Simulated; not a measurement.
# Se2, PBEsol: a self-consistent calculation at fixed positions

Program: an electronic-structure code (development build), plane waves with its own PAW datasets. The system is an isolated atom, molecule or cluster in a periodic box.

## Input

Lengths are in Å, energies in eV and positions fractional. Keys for the starting density, mixing and convergence are left out.

```yaml
crystal:
  lattice:
    - [10.403237, 0.0, 0.0]
    - [0.0, 12.083172, 0.0]
    - [0.0, 0.0, 12.551524]
  atoms:
    - { symbol: Se, position: [0.319419, 0.514463, 0.665786] }
    - { symbol: Se, position: [0.17145, 0.557727, 0.855468] }
kpoints:
  mp_grid: { grid: [1, 1, 1], shift: [0.0, 0.0, 0.0] }
magnetization:
  spin_polarized: false
scf:
  occupations: { method: fermi_dirac, width: 0.0556 }
  lower_state_search: "off"
hamiltonian:
  pseudopotentials: { kind: paw }
  xc: pbesol
basis:
  ecutwfc: 420
```

## Result

- Free energy: -10844.3120 eV per cell, -5422.1560 eV per atom (its zero depends on the PAW datasets)
- Energy extrapolated to zero smearing: -10844.2350 eV per cell
- Valence electrons: 32
- k-points at the start of the run: 1
- Spin: not polarised

Electrons near each atom are the smooth valence density's integral over a sphere (radii in Å: Se 1.40). The spheres may overlap, only waves up to 11 Å⁻¹ are summed, and the values aren't ionic charges.

| Atom | Electrons |
|---|---|
| Se 1 | 14.47 |
| Se 2 | 14.47 |

Long-wave Fourier components of the smooth valence density, as its integral over the cell times exp(-iG·r), in electrons:

| h k l | d, Å | Re | Im |
|---|---|---|---|
| 0 0 1 | 12.552 | 1.72 | 25.8 |
| 0 1 0 | 12.083 | -30.0 | 6.91 |
| 1 0 0 | 10.403 | 0.79 | -27.5 |
| 0 1 1 | 8.705 | -6.53 | -21.6 |
| 0 1 -1 | 8.705 | 4.31 | 26.7 |
| 1 0 1 | 8.010 | 29.6 | -1.13 |
| 1 0 -1 | 8.010 | -14.7 | -1.41 |
| 1 1 0 | 7.884 | 5.55 | 27.7 |
| 1 -1 0 | 7.884 | -6.23 | 23.9 |
| 1 1 1 | 6.676 | -27.0 | 7.33 |
| 1 1 -1 | 6.676 | 17.5 | -2.31 |
| 1 -1 1 | 6.676 | -28.5 | -5.44 |
| 1 -1 -1 | 6.676 | 10.2 | 3.42 |
| 0 0 2 | 6.276 | -10.7 | 1.44 |

This state isn't known to be the ground state.
